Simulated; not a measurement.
# Mg2As8Cd6, r2SCAN: a self-consistent calculation at fixed positions

Program: an electronic-structure code (development build), plane waves with its own PAW datasets. The cell is a known structure type with other elements put in, then strained and with its atoms displaced. It was generated, and needn't be a real material.

## Input

Lengths are in Å, energies in eV and positions fractional. Keys for the starting density, mixing and convergence are left out.

```yaml
crystal:
  lattice:
    - [3.868283, -0.028558, -0.035174]
    - [1.992275, -7.490072, 0.04722]
    - [0.117833, 0.10665, -12.329312]
  atoms:
    - { symbol: Mg, position: [0.4886, 0.006061, 0.996253] }
    - { symbol: Mg, position: [0.491695, 0.998394, 0.50273] }
    - { symbol: As, position: [0.162102, 0.689164, 0.892177] }
    - { symbol: As, position: [0.837609, 0.31424, 0.390804] }
    - { symbol: As, position: [0.843695, 0.31523, 0.111924] }
    - { symbol: As, position: [0.160043, 0.687832, 0.610771] }
    - { symbol: As, position: [0.366742, 0.25304, 0.752596] }
    - { symbol: As, position: [0.621359, 0.751019, 0.246453] }
    - { symbol: Cd, position: [0.013786, 0.970198, 0.750726] }
    - { symbol: Cd, position: [0.970043, 0.029305, 0.249156] }
    - { symbol: As, position: [0.65941, 0.699631, 0.758488] }
    - { symbol: As, position: [0.343312, 0.31046, 0.251668] }
    - { symbol: Cd, position: [0.207562, 0.60124, 0.390871] }
    - { symbol: Cd, position: [0.798946, 0.40619, 0.891605] }
    - { symbol: Cd, position: [0.796212, 0.400881, 0.608645] }
    - { symbol: Cd, position: [0.202765, 0.608455, 0.110591] }
kpoints:
  mp_grid: { grid: [5, 3, 2], shift: [0.5, 0.0, 0.0] }
magnetization:
  spin_polarized: false
scf:
  occupations: { method: fermi_dirac }
  lower_state_search: "off"
hamiltonian:
  pseudopotentials: { kind: paw }
  xc: r2scan
basis:
  ecutwfc: 500
```

## Result

- Free energy: -92375.7641 eV per cell, -5773.4853 eV per atom (its zero depends on the PAW datasets)
- Energy extrapolated to zero smearing: -92375.7127 eV per cell
- Valence electrons: 260
- k-points at the start of the run: 16
- Spin: not polarised

Electrons near each atom are the smooth valence density's integral over a sphere (radii in Å: Mg 1.40, As 1.40, Cd 1.40). The spheres may overlap, only waves up to 11 Å⁻¹ are summed, and the values aren't ionic charges.

| Atom | Electrons |
|---|---|
| Mg 1 | 8.54 |
| Mg 2 | 8.53 |
| As 3 | 14.16 |
| As 4 | 14.12 |
| As 5 | 14.10 |
| As 6 | 14.09 |
| As 7 | 14.03 |
| As 8 | 14.05 |
| Cd 9 | 18.75 |
| Cd 10 | 18.74 |
| As 11 | 14.21 |
| As 12 | 14.20 |
| Cd 13 | 18.71 |
| Cd 14 | 18.72 |
| Cd 15 | 18.69 |
| Cd 16 | 18.72 |

Long-wave Fourier components of the smooth valence density, as its integral over the cell times exp(-iG·r), in electrons:

| h k l | d, Å | Re | Im |
|---|---|---|---|
| 0 0 1 | 12.326 | 1.29 | -0.06 |
| 0 1 0 | 7.474 | -36.2 | 1.89 |
| 0 1 -1 | 6.441 | 9.87 | 0.93 |
| 0 1 1 | 6.342 | -9.41 | 2.27 |
| 0 0 2 | 6.163 | -47.7 | 1.36 |
| 0 1 -2 | 4.796 | -22.3 | 0.78 |
| 0 1 2 | 4.715 | -22.0 | -1.06 |
| 0 0 3 | 4.109 | -3.64 | 1.74 |
| 1 1 0 | 3.758 | 31.9 | -0.11 |
| 0 2 0 | 3.737 | -10.5 | 1.05 |
| 1 0 0 | 3.730 | 28.4 | -0.19 |
| 0 1 -3 | 3.627 | 1.38 | -2.01 |
| 1 1 1 | 3.609 | 11.9 | -3.34 |
| 0 2 -1 | 3.594 | 11.6 | -2.50 |

This state isn't known to be the ground state.
